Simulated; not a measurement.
# Bi2Sr2S2Cu2, a composed functional: a self-consistent calculation at fixed positions

Program: an electronic-structure code (development build), plane waves with its own PAW datasets. The cell is a known structure type with other elements put in, then strained and with its atoms displaced. It was generated, and needn't be a real material.

## Input

Lengths are in Å, energies in eV and positions fractional. Keys for the starting density, mixing and convergence are left out.

```yaml
crystal:
  lattice:
    - [4.21843, 0.002133, 0.002041]
    - [0.002133, 4.151669, 0.039324]
    - [0.004441, 0.085578, 9.138449]
  atoms:
    - { symbol: Bi, position: [0.244234, 0.7871, 0.497648] }
    - { symbol: Bi, position: [0.74701, 0.247456, 0.504642] }
    - { symbol: Sr, position: [0.241968, 0.244026, 0.160356] }
    - { symbol: Sr, position: [0.755367, 0.756261, 0.825798] }
    - { symbol: S, position: [0.230031, 0.212019, 0.677835] }
    - { symbol: S, position: [0.747995, 0.751663, 0.326299] }
    - { symbol: Cu, position: [0.256522, 0.760411, 0.000507] }
    - { symbol: Cu, position: [0.731897, 0.238449, 0.994186] }
kpoints:
  mp_grid: { grid: [3, 3, 1], shift: [0, 0, 0] }
magnetization:
  spin_polarized: false
scf:
  occupations: { method: fermi_dirac }
hamiltonian:
  pseudopotentials: { kind: paw }
  xc: { preset: r2scan0, exx: 0.161 }
basis:
  ecutwfc: 500
```

## Result

The hybrid ran on the mesh above. Its free energy and density were then corrected to a 4×4×2 mesh, by adding the change that an r2SCAN run showed between the two meshes.

- Free energy: -46993.3616 eV per cell, -5874.1702 eV per atom (its zero depends on the PAW datasets)
- Valence electrons: 100
- k-points at the start of the run: 5
- Spin: not polarised

Electrons near each atom are the smooth valence density's integral over a sphere (radii in Å: Bi 1.40, Sr 1.40, S 1.32, Cu 1.40). The spheres may overlap, only waves up to 11 Å⁻¹ are summed, and the values aren't ionic charges.

| Atom | Electrons |
|---|---|
| Bi 1 | 13.17 |
| Bi 2 | 13.11 |
| Sr 3 | 8.34 |
| Sr 4 | 8.33 |
| S 5 | 5.60 |
| S 6 | 5.56 |
| Cu 7 | 18.67 |
| Cu 8 | 18.67 |

Long-wave Fourier components of the smooth valence density, as its integral over the cell times exp(-iG·r), in electrons:

| h k l | d, Å | Re | Im |
|---|---|---|---|
| 0 0 1 | 9.137 | 13.2 | 1.26 |
| 0 0 2 | 4.569 | 43.8 | 0.35 |
| 1 0 0 | 4.218 | -1.36 | -0.03 |
| 0 1 0 | 4.151 | 6.37 | -0.12 |
| 1 0 1 | 3.831 | -7.33 | -0.32 |
| 1 0 -1 | 3.829 | 2.17 | -0.94 |
| 0 1 1 | 3.807 | -3.07 | 0.48 |
| 0 1 -1 | 3.753 | 2.23 | -1.07 |
| 0 1 2 | 3.102 | -8.71 | -1.14 |
| 1 0 2 | 3.101 | -15.7 | -1.26 |
| 1 0 -2 | 3.098 | 10.5 | -0.29 |
| 0 0 3 | 3.046 | 9.40 | 0.40 |
| 0 1 -2 | 3.044 | 15.2 | -0.46 |
| 1 1 0 | 2.960 | 29.9 | -1.14 |

This state isn't known to be the ground state.
